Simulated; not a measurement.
# Cu2As2S2, PBE +U: a self-consistent calculation at fixed positions

Program: an electronic-structure code (development build), plane waves with its own PAW datasets. The cell is a known structure type with other elements put in, at an estimated volume. It was generated, and needn't be a real material.

## Input

Lengths are in Å, energies in eV and positions fractional. Keys for the starting density, mixing and convergence are left out.

```yaml
crystal:
  lattice:
    - [4.803992, 0.0, 0.0]
    - [0.0, 5.769129, 0.0]
    - [0.0, 0.0, 3.556906]
  atoms:
    - { symbol: Cu, position: [0.2806, 0.0, 0.0] }
    - { symbol: Cu, position: [0.7194, 0.5, 0.5] }
    - { symbol: As, position: [0.0412, 0.374, 0.0] }
    - { symbol: As, position: [0.9588, 0.874, 0.5] }
    - { symbol: S, position: [0.454, 0.6337, 0.0] }
    - { symbol: S, position: [0.546, 0.1337, 0.5] }
kpoints:
  mp_grid: { grid: [4, 3, 5], shift: [0.0, 0.5, 0.5] }
magnetization:
  spin_polarized: false
scf:
  occupations: { method: cold, width: 0.0376 }
hamiltonian:
  pseudopotentials: { kind: paw }
  xc: pbe
  hubbard:
    projectors: all-electron-ortho-atomic
    sites:
      - { species: Cu, l: d, u_eff: 5.89 }
      - { species: S, l: p, u_eff: 0.0 }
    v: [{ species: [Cu, S], l: [d, p], v: 0.4, r_cut: 2.726 }]
basis:
  ecutwfc: 420
```

## Result

- Free energy: -24764.8522 eV per cell, -4127.4754 eV per atom (its zero depends on the PAW datasets)
- Energy extrapolated to zero smearing: -24764.8528 eV per cell
- Valence electrons: 80
- k-points at the start of the run: 18
- Spin: not polarised

Electrons near each atom are the smooth valence density's integral over a sphere (radii in Å: Cu 1.40, As 1.40, S 1.32). The spheres may overlap, only waves up to 11 Å⁻¹ are summed, and the values aren't ionic charges.

| Atom | Electrons |
|---|---|
| Cu 1 | 19.04 |
| Cu 2 | 19.04 |
| As 3 | 13.89 |
| As 4 | 13.89 |
| S 5 | 5.37 |
| S 6 | 5.37 |

Long-wave Fourier components of the smooth valence density, as the integral over the cell of the density times exp(-iG·r), in electrons:

| h k l | d, Å | Re | Im |
|---|---|---|---|
| 1 0 0 | 4.804 | 9.40 | 0.00 |
| 1 1 0 | 3.692 | -2.61 | -25.7 |
| 1 -1 0 | 3.692 | 2.61 | -25.7 |
| 0 1 1 | 3.028 | 11.7 | -10.4 |
| 0 1 -1 | 3.028 | 11.7 | -10.4 |
| 0 2 0 | 2.885 | 27.9 | 14.6 |
| 1 0 1 | 2.859 | 0.00 | -34.3 |
| 1 0 -1 | 2.859 | 0.00 | -34.3 |
| 1 1 1 | 2.561 | -14.8 | -14.9 |
| 1 1 -1 | 2.561 | -14.8 | -14.9 |
| 1 -1 1 | 2.561 | -14.8 | 14.9 |
| 1 -1 -1 | 2.561 | -14.8 | 14.9 |
| 1 2 0 | 2.473 | -4.85 | 20.0 |
| 1 -2 0 | 2.473 | -4.85 | -20.0 |

This state isn't known to be the ground state.
